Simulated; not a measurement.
# GdInPd2, PBE: a self-consistent calculation at fixed positions

Program: an electronic-structure code (development build), plane waves with its own PAW datasets. The cell matches entry 1523492 of the Crystallography Open Database, at 1.025 times its volume per atom.

## Input

Lengths are in Å, energies in eV and positions fractional. Keys for the starting density, mixing and convergence are left out.

```yaml
crystal:
  lattice:
    - [0.0, 3.405439, 3.405439]
    - [3.405439, 0.0, 3.405439]
    - [3.405439, 3.405439, 0.0]
  atoms:
    - { symbol: Gd, position: [0.5, 0.5, 0.5] }
    - { symbol: In, position: [0.0, 0.0, 0.0] }
    - { symbol: Pd, position: [0.25, 0.25, 0.25] }
    - { symbol: Pd, position: [0.75, 0.75, 0.75] }
kpoints:
  mp_grid: { grid: [5, 5, 5], shift: [0.0, 0.0, 0.0] }
magnetization:
  spin_polarized: false
scf:
  occupations: { method: fermi_dirac }
  lower_state_search: "off"
hamiltonian:
  pseudopotentials: { kind: paw }
  xc: pbe
basis:
  ecutwfc: 420
```

## Result

- Free energy: -28871.6659 eV per cell, -7217.9165 eV per atom (its zero depends on the PAW datasets)
- Energy extrapolated to zero smearing: -28871.2289 eV per cell
- Valence electrons: 67
- k-points at the start of the run: 10
- Spin: not polarised

Electrons near each atom are the smooth valence density's integral over a sphere (radii in Å: Gd 1.40, In 1.40, Pd 1.40). The spheres may overlap, only waves up to 11 Å⁻¹ are summed, and the values aren't ionic charges.

| Atom | Electrons |
|---|---|
| Gd 1 | 15.95 |
| In 2 | 11.52 |
| Pd 3 | 17.28 |
| Pd 4 | 17.28 |

Long-wave Fourier components of the smooth valence density, as its integral over the cell times exp(-iG·r), in electrons:

| h k l | d, Å | Re | Im |
|---|---|---|---|
| 0 1 0 | 3.932 | -3.55 | 0.00 |
| 1 0 0 | 3.932 | -3.55 | 0.00 |
| 1 1 1 | 3.932 | -3.55 | 0.00 |
| 0 0 1 | 3.932 | -3.55 | 0.00 |
| 1 1 0 | 3.405 | -5.58 | 0.00 |
| 0 1 1 | 3.405 | -5.58 | 0.00 |
| 1 0 1 | 3.405 | -5.58 | 0.00 |
| 0 1 -1 | 2.408 | 33.3 | 0.00 |
| 1 0 -1 | 2.408 | 33.3 | 0.00 |
| 1 2 1 | 2.408 | 33.3 | 0.00 |
| 1 -1 0 | 2.408 | 33.3 | 0.00 |
| 2 1 1 | 2.408 | 33.3 | 0.00 |
| 1 1 2 | 2.408 | 33.3 | 0.00 |
| 2 2 1 | 2.054 | -1.96 | 0.00 |

This state isn't known to be the ground state.
